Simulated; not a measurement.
# Gd2Al4, r2SCAN with spin-orbit coupling: a self-consistent calculation at fixed positions

Program: an electronic-structure code (development build), plane waves with its own PAW datasets. The cell is a known structure type with other elements put in, then strained and with its atoms displaced. It was generated, and needn't be a real material.

## Input

Lengths are in Å, energies in eV and positions fractional. Keys for the starting density, mixing and convergence are left out.

```yaml
crystal:
  lattice:
    - [-0.057259, 4.25771, 4.072366]
    - [4.081532, -0.031973, 4.047079]
    - [3.972637, 4.123529, 0.076922]
  atoms:
    - { symbol: Gd, position: [0.197043, 0.073416, 0.102491], spin: 7, spin_axis: [0.69375, 0.7201, 0.01343] }
    - { symbol: Gd, position: [0.855114, 0.843199, 0.928759], spin: 7, spin_axis: [0.69375, 0.7201, 0.01343] }
    - { symbol: Al, position: [0.506539, 0.453697, 0.485819] }
    - { symbol: Al, position: [0.001742, 0.465609, 0.423328] }
    - { symbol: Al, position: [0.529312, 0.416622, 0.02625] }
    - { symbol: Al, position: [0.437246, 0.93628, 0.502923] }
kpoints:
  mp_grid: { grid: [4, 4, 4], shift: [0.0, 0.5, 0.0] }
magnetization:
  noncollinear: true
  spin_orbit: true
scf:
  occupations: { method: fermi_dirac }
hamiltonian:
  pseudopotentials: { kind: paw_fr }
  xc: r2scan
basis:
  ecutwfc: 500
```

## Result

- Free energy: -20817.4731 eV per cell, -3469.5789 eV per atom (its zero depends on the PAW datasets)
- Energy extrapolated to zero smearing: -20817.4276 eV per cell
- Valence electrons: 48
- k-points at the start of the run: 64
- Spin: spinor wavefunctions
- Total spin moment of the cell: about (10.5, 10.9, 0.2) μB

Electrons near each atom are the smooth valence density's integral over a sphere (radii in Å: Gd 1.40, Al 1.40). The spheres may overlap, only waves up to 11 Å⁻¹ are summed, and the values aren't ionic charges. The spin moments are the program's own, under a smooth weight round each atom that overlaps its neighbours', so an atom can show some of a neighbour's spin and they needn't add up to the total.

| Atom | Electrons | Spin moment (x, y, z), μB |
|---|---|---|
| Gd 1 | 15.74 | 4.79, 4.97, 0.09 |
| Gd 2 | 15.77 | 4.79, 4.97, 0.09 |
| Al 3 | 2.02 | -0.01, -0.01, 0.00 |
| Al 4 | 2.02 | 0.00, 0.00, 0.00 |
| Al 5 | 2.02 | -0.02, -0.02, 0.00 |
| Al 6 | 2.07 | -0.01, -0.01, 0.00 |

Long-wave Fourier components of the smooth valence density, as its integral over the cell times exp(-iG·r), in electrons:

| h k l | d, Å | Re | Im |
|---|---|---|---|
| 1 0 0 | 4.804 | 10.0 | -2.49 |
| 0 1 0 | 4.768 | 17.3 | 4.45 |
| 1 1 1 | 4.721 | -17.0 | 1.98 |
| 0 0 1 | 4.603 | 20.6 | -3.45 |
| 1 0 1 | 4.203 | -1.10 | 0.77 |
| 0 1 1 | 4.053 | 7.38 | 1.63 |
| 1 1 0 | 4.020 | -5.49 | -1.00 |
| 1 -1 0 | 2.978 | 17.4 | -8.37 |
| 2 1 1 | 2.942 | -19.1 | 3.25 |
| 1 2 1 | 2.874 | -19.2 | -5.04 |
| 0 1 -1 | 2.869 | 18.3 | 6.39 |
| 1 1 2 | 2.860 | -18.7 | 1.47 |
| 1 0 -1 | 2.835 | 16.9 | -0.86 |
| 2 0 1 | 2.559 | -14.8 | 6.33 |

This state isn't known to be the ground state.
